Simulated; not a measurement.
# BaVO3, HSE06: a self-consistent calculation at fixed positions

Program: an electronic-structure code (development build), plane waves with its own PAW datasets. The cell is a known structure type with other elements put in, at an estimated volume. It was generated, and needn't be a real material.

## Input

Lengths are in Å, energies in eV and positions fractional. Keys for the starting density, mixing and convergence are left out.

```yaml
crystal:
  lattice:
    - [4.03048, 0.0, 0.0]
    - [0.011465, 4.03046, 0.0]
    - [0.011465, 0.011435, 4.03045]
  atoms:
    - { symbol: Ba, position: [0.0, 0.0, 0.0] }
    - { symbol: V, position: [0.4845, 0.4845, 0.4845], spin: 2.0 }
    - { symbol: O, position: [0.5086, 0.5086, 0.0175] }
    - { symbol: O, position: [0.0175, 0.5086, 0.5086] }
    - { symbol: O, position: [0.5086, 0.0175, 0.5086] }
kpoints:
  mp_grid: { grid: [5, 5, 5], shift: [0, 0, 0] }
magnetization:
  spin_polarized: true
scf:
  occupations: { method: fermi_dirac }
hamiltonian:
  pseudopotentials: { kind: paw }
  xc: hse06
basis:
  ecutwfc: 420
```

## Result

- Free energy: -10573.1312 eV per cell, -2114.6262 eV per atom (its zero depends on the PAW datasets)
- Energy extrapolated to zero smearing: -10573.1312 eV per cell
- Valence electrons: 41
- k-points at the start of the run: 19
- Spin: collinear
- Total spin moment of the cell: about 1.0 μB

Electrons near each atom are the smooth valence density's integral over a sphere (radii in Å: Ba 1.40, V 1.40, O 0.95). The spheres may overlap, only waves up to 11 Å⁻¹ are summed, and the values aren't ionic charges. The spin moments are the program's own, from other spheres that don't overlap.

| Atom | Electrons | Spin moment, μB |
|---|---|---|
| Ba 1 | 7.41 | 0.00 |
| V 2 | 12.83 | 0.81 |
| O 3 | 5.72 | -0.01 |
| O 4 | 5.72 | -0.01 |
| O 5 | 5.72 | -0.01 |

Long-wave Fourier components of the smooth valence density, as the integral over the cell of the density times exp(-iG·r), in electrons:

| h k l | d, Å | Re | Im |
|---|---|---|---|
| 0 0 1 | 4.030 | -9.50 | -0.97 |
| 0 1 0 | 4.030 | -9.50 | -0.97 |
| 1 0 0 | 4.030 | -9.50 | -0.97 |
| 0 1 1 | 2.854 | 6.43 | 2.53 |
| 1 1 0 | 2.854 | 6.43 | 2.53 |
| 1 0 1 | 2.854 | 6.43 | 2.53 |
| 0 1 -1 | 2.846 | 6.57 | 0.00 |
| 1 0 -1 | 2.846 | 6.57 | 0.00 |
| 1 -1 0 | 2.846 | 6.57 | 0.00 |
| 1 1 1 | 2.334 | 6.34 | -4.37 |
| 1 1 -1 | 2.325 | 6.18 | -1.46 |
| 1 -1 1 | 2.325 | 6.18 | -1.46 |
| 1 -1 -1 | 2.325 | 6.18 | 1.46 |
| 0 0 2 | 2.015 | 15.6 | -0.26 |

This state isn't known to be the ground state. A hybrid can settle in a wrong state on a partly filled d or f shell, so these values are doubtful.
